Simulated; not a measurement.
# FeKS2O8Se, r2SCAN: a self-consistent calculation at fixed positions

Program: an electronic-structure code (development build), plane waves with its own PAW datasets. The cell is a crystal's, with a point defect. It was generated, and needn't be a real material.

## Input

Lengths are in Å, energies in eV and positions fractional. Keys for the starting density, mixing and convergence are left out.

```yaml
crystal:
  lattice:
    - [4.232271, 2.664965, -0.044054]
    - [4.244986, -2.685041, -0.023441]
    - [0.758444, 0.029611, -8.174546]
  atoms:
    - { symbol: Fe, position: [0.021881, 0.954722, 0.003323] }
    - { symbol: K, position: [0.996053, 0.967893, 0.515479] }
    - { symbol: S, position: [0.383385, 0.320592, 0.802012] }
    - { symbol: S, position: [0.603924, 0.646509, 0.208941] }
    - { symbol: O, position: [0.234936, 0.232746, 0.936567] }
    - { symbol: O, position: [0.733892, 0.7599, 0.08016] }
    - { symbol: O, position: [0.311135, 0.318326, 0.644932] }
    - { symbol: O, position: [0.675108, 0.665912, 0.368244] }
    - { symbol: O, position: [0.701574, 0.265208, 0.799325] }
    - { symbol: O, position: [0.767161, 0.296214, 0.166811] }
    - { symbol: O, position: [0.281567, 0.766337, 0.184156] }
    - { symbol: O, position: [0.235723, 0.74629, 0.823666] }
    - { symbol: Se, position: [0.344671, 0.329687, 0.246589] }
kpoints:
  mp_grid: { grid: [4, 4, 3], shift: [0.0, 0.5, 0.0] }
magnetization:
  spin_polarized: false
scf:
  occupations: { method: fermi_dirac }
  lower_state_search: "off"
hamiltonian:
  pseudopotentials: { kind: paw }
  xc: r2scan
total_charge: 2
basis:
  ecutwfc: 500
```

## Result

- Free energy: -17866.9715 eV per cell, -1374.3824 eV per atom (its zero depends on the PAW datasets)
- Energy extrapolated to zero smearing: -17866.8644 eV per cell
- Valence electrons: 99
- k-points at the start of the run: 24
- Spin: not polarised

Electrons near each atom are the smooth valence density's integral over a sphere (radii in Å: Fe 1.40, K 1.40, S 1.32, O 0.95, Se 1.40). The spheres may overlap, only waves up to 11 Å⁻¹ are summed, and the values aren't ionic charges.

| Atom | Electrons |
|---|---|
| Fe 1 | 15.60 |
| K 2 | 7.77 |
| S 3 | 9.57 |
| S 4 | 10.27 |
| O 5 | 5.98 |
| O 6 | 6.03 |
| O 7 | 6.01 |
| O 8 | 5.96 |
| O 9 | 5.81 |
| O 10 | 5.71 |
| O 11 | 5.93 |
| O 12 | 5.47 |
| Se 13 | 14.63 |

Long-wave Fourier components of the smooth valence density, as its integral over the cell times exp(-iG·r), in electrons:

| h k l | d, Å | Re | Im |
|---|---|---|---|
| 0 0 1 | 8.168 | 22.6 | -14.1 |
| 0 1 0 | 4.529 | 3.53 | -6.81 |
| 1 0 0 | 4.507 | 0.80 | -12.9 |
| 1 1 0 | 4.217 | 15.4 | 10.7 |
| 0 0 2 | 4.084 | -7.43 | -3.48 |
| 1 0 1 | 4.050 | 12.2 | 4.57 |
| 0 1 1 | 4.043 | 14.7 | 9.19 |
| 1 1 1 | 3.911 | 3.57 | 4.99 |
| 0 1 -1 | 3.884 | 1.89 | -5.43 |
| 1 0 -1 | 3.849 | 2.46 | -10.3 |
| 1 1 -1 | 3.603 | 13.6 | -6.11 |
| 1 0 2 | 3.121 | 29.2 | 5.97 |
| 0 1 2 | 3.107 | 24.9 | 12.8 |
| 1 1 2 | 3.093 | 8.22 | -7.82 |

This state isn't known to be the ground state.
